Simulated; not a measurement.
# Cu2Al2F8, r2SCAN: a self-consistent calculation at fixed positions

Program: an electronic-structure code (development build), plane waves with its own PAW datasets. The cell is a known structure type with other elements put in, at an estimated volume. It was generated, and needn't be a real material.

## Input

Lengths are in Å, energies in eV and positions fractional. Keys for the starting density, mixing and convergence are left out.

```yaml
crystal:
  lattice:
    - [3.40556721, 0.0, 5.99239127]
    - [0.0, 3.40556721, 0.0]
    - [3.40556721, 0.0, -5.99239127]
  atoms:
    - { symbol: Cu, position: [0.0, 0.5, 0.5] }
    - { symbol: Cu, position: [0.5, 0.5, 0.0] }
    - { symbol: Al, position: [0.0, 0.0, 0.0] }
    - { symbol: Al, position: [0.5, 0.0, 0.5] }
    - { symbol: F, position: [0.25, 0.0, 0.25] }
    - { symbol: F, position: [0.75, 0.0, 0.75] }
    - { symbol: F, position: [0.0, 0.5, 0.0] }
    - { symbol: F, position: [0.5, 0.5, 0.5] }
    - { symbol: F, position: [0.1364, 0.0, 0.8636] }
    - { symbol: F, position: [0.6364, 0.0, 0.3636] }
    - { symbol: F, position: [0.3636, 0.0, 0.6364] }
    - { symbol: F, position: [0.8636, 0.0, 0.1364] }
kpoints:
  mp_grid: { grid: [3, 5, 3], shift: [0.5, 0.5, 0.5] }
magnetization:
  spin_polarized: true
scf:
  occupations: { method: gaussian, width: 0.0324 }
hamiltonian:
  pseudopotentials: { kind: paw }
  xc: r2scan
basis:
  ecutwfc: 500
```

## Result

- Free energy: -20828.5669 eV per cell, -1735.7139 eV per atom (its zero depends on the PAW datasets)
- Energy extrapolated to zero smearing: -20828.5669 eV per cell
- Valence electrons: 100
- k-points at the start of the run: 12
- Spin: collinear, with every site's spin moment under 0.01 μB

Electrons near each atom are the smooth valence density's integral over a sphere (radii in Å: Cu 1.40, Al 1.40, F 0.96). The spheres may overlap, only waves up to 11 Å⁻¹ are summed, and the values aren't ionic charges.

| Atom | Electrons |
|---|---|
| Cu 1 | 17.67 |
| Cu 2 | 17.67 |
| Al 3 | 7.55 |
| Al 4 | 7.55 |
| F 5 | 6.94 |
| F 6 | 6.94 |
| F 7 | 6.94 |
| F 8 | 6.94 |
| F 9 | 6.82 |
| F 10 | 6.82 |
| F 11 | 6.82 |
| F 12 | 6.82 |

Long-wave Fourier components of the smooth valence density, as its integral over the cell times exp(-iG·r), in electrons:

| h k l | d, Å | Re | Im |
|---|---|---|---|
| 1 0 -1 | 5.992 | -8.45 | 0.00 |
| 0 1 0 | 3.406 | -5.74 | 0.00 |
| 1 0 1 | 3.406 | -5.74 | 0.00 |
| 2 0 -2 | 2.996 | 30.9 | 0.00 |
| 0 0 2 | 2.961 | 26.7 | 0.00 |
| 1 1 -1 | 2.961 | 26.7 | 0.00 |
| 1 -1 -1 | 2.961 | 26.7 | 0.00 |
| 2 0 0 | 2.961 | 26.7 | 0.00 |
| 1 1 1 | 2.408 | 26.4 | 0.00 |
| 1 -1 1 | 2.408 | 26.4 | 0.00 |
| 1 0 -3 | 2.249 | -42.6 | 0.00 |
| 2 1 -2 | 2.249 | -42.6 | 0.00 |
| 2 -1 -2 | 2.249 | -42.6 | 0.00 |
| 3 0 -1 | 2.249 | -42.6 | 0.00 |

This state isn't known to be the ground state.
